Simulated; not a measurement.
# Te2, a composed functional: a self-consistent calculation at fixed positions

Program: an electronic-structure code (development build), plane waves with its own PAW datasets. The cell is a crystal's, with a point defect. It was generated, and needn't be a real material.

## Input

Lengths are in Å, energies in eV and positions fractional. Keys for the starting density, mixing and convergence are left out.

```yaml
crystal:
  lattice:
    - [4.03956, 0.024393, 0.048747]
    - [-1.998655, 3.599582, -0.082559]
    - [0.06194, -0.085368, 5.046623]
  atoms:
    - { symbol: Te, position: [0.302306, 0.648945, 0.245052] }
    - { symbol: Te, position: [0.715554, 0.328659, 0.721308] }
kpoints:
  mp_grid: { grid: [5, 5, 4], shift: [0.5, 0.5, 0.0] }
magnetization:
  spin_polarized: false
scf:
  occupations: { method: fermi_dirac }
  lower_state_search: "off"
hamiltonian:
  pseudopotentials: { kind: paw }
  xc:
    exchange: { pbe: { weight: 1.0, kappa: 0.854, mu: 0.1128 } }
    correlation: pbesol
basis:
  ecutwfc: 420
```

## Result

- Free energy: -13782.3820 eV per cell, -6891.1910 eV per atom (its zero depends on the PAW datasets)
- Energy extrapolated to zero smearing: -13782.3559 eV per cell
- Valence electrons: 32
- k-points at the start of the run: 51
- Spin: not polarised

Electrons near each atom are the smooth valence density's integral over a sphere (radii in Å: Te 1.40). The spheres may overlap, only waves up to 11 Å⁻¹ are summed, and the values aren't ionic charges.

| Atom | Electrons |
|---|---|
| Te 1 | 13.81 |
| Te 2 | 13.81 |

Long-wave Fourier components of the smooth valence density, as its integral over the cell times exp(-iG·r), in electrons:

| h k l | d, Å | Re | Im |
|---|---|---|---|
| 0 0 1 | 5.043 | -1.90 | -0.20 |
| 0 1 0 | 3.610 | -11.4 | -0.81 |
| 1 0 0 | 3.543 | -5.69 | 0.32 |
| 1 -1 0 | 3.506 | -13.9 | 1.77 |
| 0 1 -1 | 2.983 | -14.8 | 0.52 |
| 1 -1 1 | 2.931 | 14.4 | -0.30 |
| 1 0 1 | 2.907 | -17.0 | -0.84 |
| 1 0 -1 | 2.892 | 17.5 | -2.85 |
| 0 1 1 | 2.890 | 15.6 | 2.78 |
| 1 -1 -1 | 2.829 | -11.8 | 2.80 |
| 0 0 2 | 2.522 | -15.3 | -3.27 |
| 0 1 -2 | 2.100 | 8.29 | -1.18 |
| 1 -1 2 | 2.085 | 6.92 | 0.59 |
| 1 1 0 | 2.079 | 12.0 | 0.17 |

This state isn't known to be the ground state.
